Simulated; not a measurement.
# H2La2O8, r2SCAN: a self-consistent calculation at fixed positions

Program: an electronic-structure code (development build), plane waves with its own PAW datasets. The cell is a known structure type with other elements put in, then strained and with its atoms displaced. It was generated, and needn't be a real material.

## Input

Lengths are in Å, energies in eV and positions fractional. Keys for the starting density, mixing and convergence are left out.

```yaml
crystal:
  lattice:
    - [0.0038, 5.321604, 0.013478]
    - [5.229756, 0.0038, 0.01578]
    - [2.599365, 2.647829, -5.777478]
  atoms:
    - { symbol: H, position: [0.381868, 0.123367, 0.737087] }
    - { symbol: H, position: [0.630182, 0.887762, 0.243953] }
    - { symbol: La, position: [0.878393, 0.628149, 0.75896] }
    - { symbol: La, position: [0.118029, 0.383057, 0.263284] }
    - { symbol: O, position: [0.222495, 0.346749, 0.591652] }
    - { symbol: O, position: [0.847182, 0.190428, 0.073241] }
    - { symbol: O, position: [0.691062, 0.086701, 0.582618] }
    - { symbol: O, position: [0.574213, 0.734927, 0.075369] }
    - { symbol: O, position: [0.780951, 0.655234, 0.422893] }
    - { symbol: O, position: [0.13544, 0.802061, 0.919999] }
    - { symbol: O, position: [0.308966, 0.930845, 0.412346] }
    - { symbol: O, position: [0.437486, 0.28874, 0.909168] }
kpoints:
  mp_grid: { grid: [4, 4, 3], shift: [0.5, 0.5, 0.0] }
magnetization:
  spin_polarized: false
scf:
  occupations: { method: fermi_dirac, width: 0.0349 }
  lower_state_search: "off"
hamiltonian:
  pseudopotentials: { kind: paw }
  xc: r2scan
basis:
  ecutwfc: 500
```

## Result

- Free energy: -17092.7797 eV per cell, -1424.3983 eV per atom (its zero depends on the PAW datasets)
- Energy extrapolated to zero smearing: -17092.7427 eV per cell
- Valence electrons: 72
- k-points at the start of the run: 24
- Spin: not polarised

Electrons near each atom are the smooth valence density's integral over a sphere (radii in Å: H 0.66, La 1.40, O 0.95). The spheres may overlap, only waves up to 11 Å⁻¹ are summed, and the values aren't ionic charges.

| Atom | Electrons |
|---|---|
| H 1 | 0.35 |
| H 2 | 0.35 |
| La 3 | 8.18 |
| La 4 | 8.12 |
| O 5 | 5.37 |
| O 6 | 5.35 |
| O 7 | 5.36 |
| O 8 | 5.36 |
| O 9 | 5.36 |
| O 10 | 5.37 |
| O 11 | 5.34 |
| O 12 | 5.31 |

Long-wave Fourier components of the smooth valence density, as its integral over the cell times exp(-iG·r), in electrons:

| h k l | d, Å | Re | Im |
|---|---|---|---|
| 0 0 1 | 5.792 | 0.08 | 1.01 |
| 1 0 0 | 4.845 | 4.12 | 0.87 |
| 1 0 1 | 4.826 | -3.20 | 1.05 |
| 0 1 0 | 4.777 | -3.62 | 0.09 |
| 0 1 1 | 4.756 | -2.03 | 0.58 |
| 1 1 1 | 3.733 | -0.29 | 0.99 |
| 1 -1 0 | 3.727 | -0.72 | -0.43 |
| 1 1 0 | 3.149 | -10.6 | 1.27 |
| 1 -1 1 | 3.135 | 11.1 | 1.15 |
| 1 -1 -1 | 3.133 | -9.95 | -0.75 |
| 1 0 -1 | 3.133 | -0.92 | 1.01 |
| 1 1 2 | 3.126 | 10.8 | -1.02 |
| 1 0 2 | 3.118 | 1.53 | 2.53 |
| 0 1 -1 | 3.115 | -1.91 | 1.68 |

This state isn't known to be the ground state.
